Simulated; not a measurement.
# Al4Lu2Ge4, r2SCAN: a self-consistent calculation at fixed positions

Program: an electronic-structure code (development build), plane waves with its own PAW datasets. The cell is disordered. It was generated, and needn't be a real material.

## Input

Lengths are in Å, energies in eV and positions fractional. Keys for the starting density, mixing and convergence are left out.

```yaml
crystal:
  lattice:
    - [5.404272, -0.178994, 0.290707]
    - [-0.93115, 6.962433, -1.021371]
    - [0.200538, -0.672719, 5.928481]
  atoms:
    - { symbol: Al, position: [0.500729, 0.306644, 0.884413] }
    - { symbol: Al, position: [0.886251, 0.409937, 0.203224] }
    - { symbol: Al, position: [0.517631, 0.630804, 0.591172] }
    - { symbol: Al, position: [0.737631, 0.055085, 0.303352] }
    - { symbol: Lu, position: [0.272054, 0.219216, 0.370601] }
    - { symbol: Lu, position: [0.337296, 0.705103, 0.096242] }
    - { symbol: Ge, position: [0.02645, 0.554545, 0.664215] }
    - { symbol: Ge, position: [0.934129, 0.812286, 0.453973] }
    - { symbol: Ge, position: [0.296349, 0.940548, 0.740048] }
    - { symbol: Ge, position: [0.834456, 0.861592, 0.890236] }
kpoints:
  mp_grid: { grid: [4, 3, 3], shift: [0.5, 0.5, 0.5] }
magnetization:
  spin_polarized: false
scf:
  occupations: { method: fermi_dirac }
  lower_state_search: "off"
hamiltonian:
  pseudopotentials: { kind: paw }
  xc: r2scan
basis:
  ecutwfc: 500
```

## Result

- Free energy: -48859.4373 eV per cell, -4885.9437 eV per atom (its zero depends on the PAW datasets)
- Energy extrapolated to zero smearing: -48859.3557 eV per cell
- Valence electrons: 118
- k-points at the start of the run: 18
- Spin: not polarised

Electrons near each atom are the smooth valence density's integral over a sphere (radii in Å: Al 1.40, Lu 1.40, Ge 1.40). The spheres may overlap, only waves up to 11 Å⁻¹ are summed, and the values aren't ionic charges.

| Atom | Electrons |
|---|---|
| Al 1 | 1.85 |
| Al 2 | 1.89 |
| Al 3 | 2.19 |
| Al 4 | 2.16 |
| Lu 5 | 22.83 |
| Lu 6 | 22.83 |
| Ge 7 | 12.97 |
| Ge 8 | 13.18 |
| Ge 9 | 13.02 |
| Ge 10 | 13.08 |

Long-wave Fourier components of the smooth valence density, as its integral over the cell times exp(-iG·r), in electrons:

| h k l | d, Å | Re | Im |
|---|---|---|---|
| 0 1 0 | 6.777 | 9.02 | 27.7 |
| 0 0 1 | 5.761 | -6.74 | -2.58 |
| 1 0 0 | 5.329 | 9.19 | -35.0 |
| 0 1 -1 | 5.048 | 13.7 | 18.7 |
| 1 -1 0 | 4.541 | 6.36 | -7.98 |
| 1 0 1 | 4.011 | -31.6 | 16.5 |
| 1 -1 1 | 3.991 | -5.76 | 9.77 |
| 0 1 1 | 3.936 | -14.9 | 25.9 |
| 1 1 0 | 3.908 | -12.3 | 9.80 |
| 1 0 -1 | 3.820 | -2.28 | -8.51 |
| 1 1 -1 | 3.407 | 29.7 | -1.74 |
| 0 2 0 | 3.389 | -25.5 | 1.27 |
| 0 2 -1 | 3.298 | 15.5 | -33.1 |
| 1 -1 -1 | 3.254 | -26.0 | 37.9 |

This state isn't known to be the ground state.
